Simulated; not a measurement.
# Ba2Ag3Sc2, a composed functional: a self-consistent calculation at fixed positions

Program: an electronic-structure code (development build), plane waves with its own PAW datasets. The cell is a crystal's, with a point defect. It was generated, and needn't be a real material.

## Input

Lengths are in Å, energies in eV and positions fractional. Keys for the starting density, mixing and convergence are left out.

```yaml
crystal:
  lattice:
    - [-3.516007, 7.268233, 3.62579]
    - [3.623525, 0.035468, 3.662372]
    - [3.635877, 3.682494, 0.023116]
  atoms:
    - { symbol: Ba, position: [0.001496, 0.987592, 0.012062] }
    - { symbol: Ba, position: [0.491245, 0.510266, 0.989333] }
    - { symbol: Ag, position: [0.117367, 0.376363, 0.233651] }
    - { symbol: Ag, position: [0.624112, 0.85193, 0.243469] }
    - { symbol: Ag, position: [0.389514, 0.142167, 0.741274] }
    - { symbol: Sc, position: [0.264049, 0.745971, 0.481656] }
    - { symbol: Sc, position: [0.760689, 0.242362, 0.497637] }
kpoints:
  mp_grid: { grid: [2, 4, 4], shift: [0.0, 0.0, 0.5] }
magnetization:
  spin_polarized: false
scf:
  occupations: { method: fermi_dirac, width: 0.0155 }
  lower_state_search: "off"
hamiltonian:
  pseudopotentials: { kind: paw }
  xc: { exchange: rpw86, correlation: lyp }
basis:
  ecutwfc: 420
```

## Result

- Free energy: -39213.8693 eV per cell, -5601.9813 eV per atom (its zero depends on the PAW datasets)
- Energy extrapolated to zero smearing: -39213.8647 eV per cell
- Valence electrons: 99
- k-points at the start of the run: 16
- Spin: not polarised

Electrons near each atom are the smooth valence density's integral over a sphere (radii in Å: Ba 1.40, Ag 1.40, Sc 1.40). The spheres may overlap, only waves up to 11 Å⁻¹ are summed, and the values aren't ionic charges.

| Atom | Electrons |
|---|---|
| Ba 1 | 7.47 |
| Ba 2 | 7.51 |
| Ag 3 | 18.19 |
| Ag 4 | 18.17 |
| Ag 5 | 18.19 |
| Sc 6 | 9.44 |
| Sc 7 | 9.42 |

Long-wave Fourier components of the smooth valence density, as its integral over the cell times exp(-iG·r), in electrons:

| h k l | d, Å | Re | Im |
|---|---|---|---|
| 1 0 0 | 8.306 | -13.5 | -11.5 |
| 1 0 1 | 4.411 | 11.3 | -13.6 |
| 0 1 0 | 4.393 | 8.14 | -9.73 |
| 0 1 1 | 4.389 | 13.1 | 11.6 |
| 1 1 1 | 4.236 | -12.1 | 15.0 |
| 0 0 1 | 4.200 | -3.44 | -16.3 |
| 1 -1 0 | 4.181 | -3.28 | 17.1 |
| 2 0 0 | 4.153 | -0.28 | -12.5 |
| 2 0 1 | 3.649 | -18.9 | -2.68 |
| 1 1 0 | 3.642 | -18.7 | -0.21 |
| 1 -1 -1 | 3.602 | -19.1 | 1.34 |
| 2 1 1 | 3.361 | -7.31 | 11.1 |
| 1 0 -1 | 3.316 | -7.11 | 10.9 |
| 2 -1 0 | 3.305 | -10.9 | 11.5 |

This state isn't known to be the ground state.
